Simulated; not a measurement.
# V6Cr2Fe, PBE +U: a self-consistent calculation at fixed positions

Program: an electronic-structure code (development build), plane waves with its own PAW datasets. The cell is a known structure type with other elements put in, at an estimated volume. It was generated, and needn't be a real material.

## Input

Lengths are in Å, energies in eV and positions fractional. Keys for the starting density, mixing and convergence are left out.

```yaml
crystal:
  lattice:
    - [7.399718, 0.0, 0.0]
    - [-3.699859, 6.408346, 0.0]
    - [0.0, 0.0, 3.139277]
  atoms:
    - { symbol: V, position: [0.2531, 0.0, 0.5], spin: 2.0 }
    - { symbol: V, position: [0.7469, 0.7469, 0.5], spin: 2.0 }
    - { symbol: V, position: [0.0, 0.2531, 0.5], spin: 2.0 }
    - { symbol: Cr, position: [0.3333, 0.6667, 0.5], spin: 3.0 }
    - { symbol: Cr, position: [0.6667, 0.3333, 0.5], spin: 3.0 }
    - { symbol: Fe, position: [0.0, 0.0, 0.0], spin: 4.0 }
    - { symbol: V, position: [0.6035, 0.0, 0.0], spin: 2.0 }
    - { symbol: V, position: [0.3965, 0.3965, 0.0], spin: 2.0 }
    - { symbol: V, position: [0.0, 0.6035, 0.0], spin: 2.0 }
kpoints:
  mp_grid: { grid: [3, 3, 6], shift: [0.0, 0.0, 0.0] }
magnetization:
  spin_polarized: true
  magnetic_field: -2.9
scf:
  occupations: { method: methfessel_paxton, width: 0.0268 }
hamiltonian:
  pseudopotentials: { kind: paw }
  xc: pbe
  hubbard:
    projectors: atomic
    sites:
      - { species: Cr, l: d, u: 4.35, j: 0.94 }
      - { species: Fe, l: d, u: 4.47, j: 0.77 }
      - { species: V, l: d, u: 2.92, j: 0.89 }
basis:
  ecutwfc: 420
```

## Result

- Free energy: -28687.3324 eV per cell, -3187.4814 eV per atom (its zero depends on the PAW datasets)
- Energy extrapolated to zero smearing: -28687.3324 eV per cell
- Valence electrons: 122
- k-points at the start of the run: 16
- Spin: collinear
- Total spin moment of the cell: about -6.2 μB

Electrons near each atom are the smooth valence density's integral over a sphere (radii in Å: V 1.40, Cr 1.40, Fe 1.40). The spheres may overlap, only waves up to 11 Å⁻¹ are summed, and the values aren't ionic charges. The spin moments are the program's own, from other spheres that don't overlap.

| Atom | Electrons | Spin moment, μB |
|---|---|---|
| V 1 | 12.10 | 2.28 |
| V 2 | 12.14 | 2.48 |
| V 3 | 12.10 | 2.28 |
| Cr 4 | 13.23 | -3.79 |
| Cr 5 | 13.23 | -3.79 |
| Fe 6 | 15.97 | -2.45 |
| V 7 | 11.97 | -1.36 |
| V 8 | 11.96 | -1.43 |
| V 9 | 11.97 | -1.36 |

Long-wave Fourier components of the smooth valence density, as its integral over the cell times exp(-iG·r), in electrons:

| h k l | d, Å | Re | Im |
|---|---|---|---|
| 0 1 0 | 6.408 | 6.39 | -0.02 |
| 1 0 0 | 6.408 | 6.39 | -0.02 |
| 1 -1 0 | 6.408 | 6.39 | 0.00 |
| 1 1 0 | 3.700 | 11.3 | 1.25 |
| 1 -2 0 | 3.700 | 11.4 | 1.26 |
| 2 -1 0 | 3.700 | 11.4 | -1.26 |
| 0 2 0 | 3.204 | 6.74 | -0.01 |
| 2 0 0 | 3.204 | 6.74 | -0.01 |
| 2 -2 0 | 3.204 | 6.78 | 0.00 |
| 0 0 1 | 3.139 | -7.74 | 0.00 |
| 0 1 1 | 2.819 | 7.68 | -0.10 |
| 0 1 -1 | 2.819 | 7.68 | -0.10 |
| 1 0 1 | 2.819 | 7.68 | -0.10 |
| 1 0 -1 | 2.819 | 7.68 | -0.10 |

A later search on this cell and these settings reached a state 156 meV per atom lower, so the state above isn't the ground state.
